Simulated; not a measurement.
# YV2O8K3, PBE: a self-consistent calculation at fixed positions

Program: an electronic-structure code (development build), plane waves with its own PAW datasets. The cell is strained, with displaced atoms. It was generated, and needn't be a real material.

## Input

Lengths are in Å, energies in eV and positions fractional. Keys for the starting density, mixing and convergence are left out.

```yaml
crystal:
  lattice:
    - [6.02472555, 0.0164089, 0.0040648]
    - [-2.99815224, 5.13473366, 0.0814517]
    - [0.00526625, 0.12489206, 7.81728583]
  atoms:
    - { symbol: "Y", position: [0.992642, 0.00397848, 0.50322745] }
    - { symbol: V, position: [0.65835982, 0.32916174, 0.74318062] }
    - { symbol: V, position: [0.33599718, 0.66201389, 0.24383188] }
    - { symbol: O, position: [0.65609573, 0.32448752, 0.96468421] }
    - { symbol: O, position: [0.33194275, 0.66741555, 0.04274495] }
    - { symbol: O, position: [0.34524587, 0.1674937, 0.67900772] }
    - { symbol: O, position: [0.81932031, 0.17281449, 0.67168377] }
    - { symbol: O, position: [0.838172, 0.65434422, 0.68188159] }
    - { symbol: O, position: [0.1655523, 0.35170559, 0.32595777] }
    - { symbol: O, position: [0.17612499, 0.82595078, 0.32151412] }
    - { symbol: O, position: [0.65590465, 0.82257604, 0.32523486] }
    - { symbol: K, position: [0.6709032, 0.33173625, 0.30101519] }
    - { symbol: K, position: [0.33942563, 0.66846184, 0.70708051] }
    - { symbol: K, position: [0.00579572, 0.00228159, 0.00392397] }
kpoints:
  mp_grid: { grid: [4, 4, 3], shift: [0.0, 0.5, 0.0] }
magnetization:
  spin_polarized: false
scf:
  occupations: { method: fermi_dirac }
  lower_state_search: "off"
hamiltonian:
  pseudopotentials: { kind: paw }
  xc: pbe
basis:
  ecutwfc: 420
```

## Result

- Free energy: -18842.4267 eV per cell, -1345.8876 eV per atom (its zero depends on the PAW datasets)
- Energy extrapolated to zero smearing: -18842.4267 eV per cell
- Valence electrons: 112
- k-points at the start of the run: 24
- Spin: not polarised

Electrons near each atom are the smooth valence density's integral over a sphere (radii in Å: Y 1.40, V 1.40, O 0.95, K 1.40). The spheres may overlap, only waves up to 11 Å⁻¹ are summed, and the values aren't ionic charges.

| Atom | Electrons |
|---|---|
| Y 1 | 8.98 |
| V 2 | 14.60 |
| V 3 | 14.96 |
| O 4 | 5.61 |
| O 5 | 5.80 |
| O 6 | 5.73 |
| O 7 | 5.72 |
| O 8 | 5.73 |
| O 9 | 5.75 |
| O 10 | 5.66 |
| O 11 | 5.69 |
| K 12 | 7.84 |
| K 13 | 7.84 |
| K 14 | 7.78 |

Long-wave Fourier components of the smooth valence density, as its integral over the cell times exp(-iG·r), in electrons:

| h k l | d, Å | Re | Im |
|---|---|---|---|
| 0 0 1 | 7.814 | -10.4 | -0.13 |
| 1 0 0 | 5.210 | -4.85 | -0.01 |
| 1 -1 0 | 5.186 | -4.68 | 0.41 |
| 0 1 0 | 5.141 | -3.90 | -0.40 |
| 1 0 1 | 4.370 | -23.5 | -2.58 |
| 0 1 1 | 4.360 | 12.3 | 1.89 |
| 1 -1 -1 | 4.351 | -24.0 | -0.37 |
| 1 0 -1 | 4.301 | 11.2 | -1.06 |
| 1 -1 1 | 4.291 | 13.6 | -0.22 |
| 0 1 -1 | 4.233 | -23.2 | 0.02 |
| 0 0 2 | 3.907 | -26.0 | -1.74 |
| 0 1 2 | 3.160 | 19.4 | -1.41 |
| 1 0 2 | 3.152 | 15.7 | 0.72 |
| 1 -1 -2 | 3.144 | 15.6 | -0.13 |

This state isn't known to be the ground state.
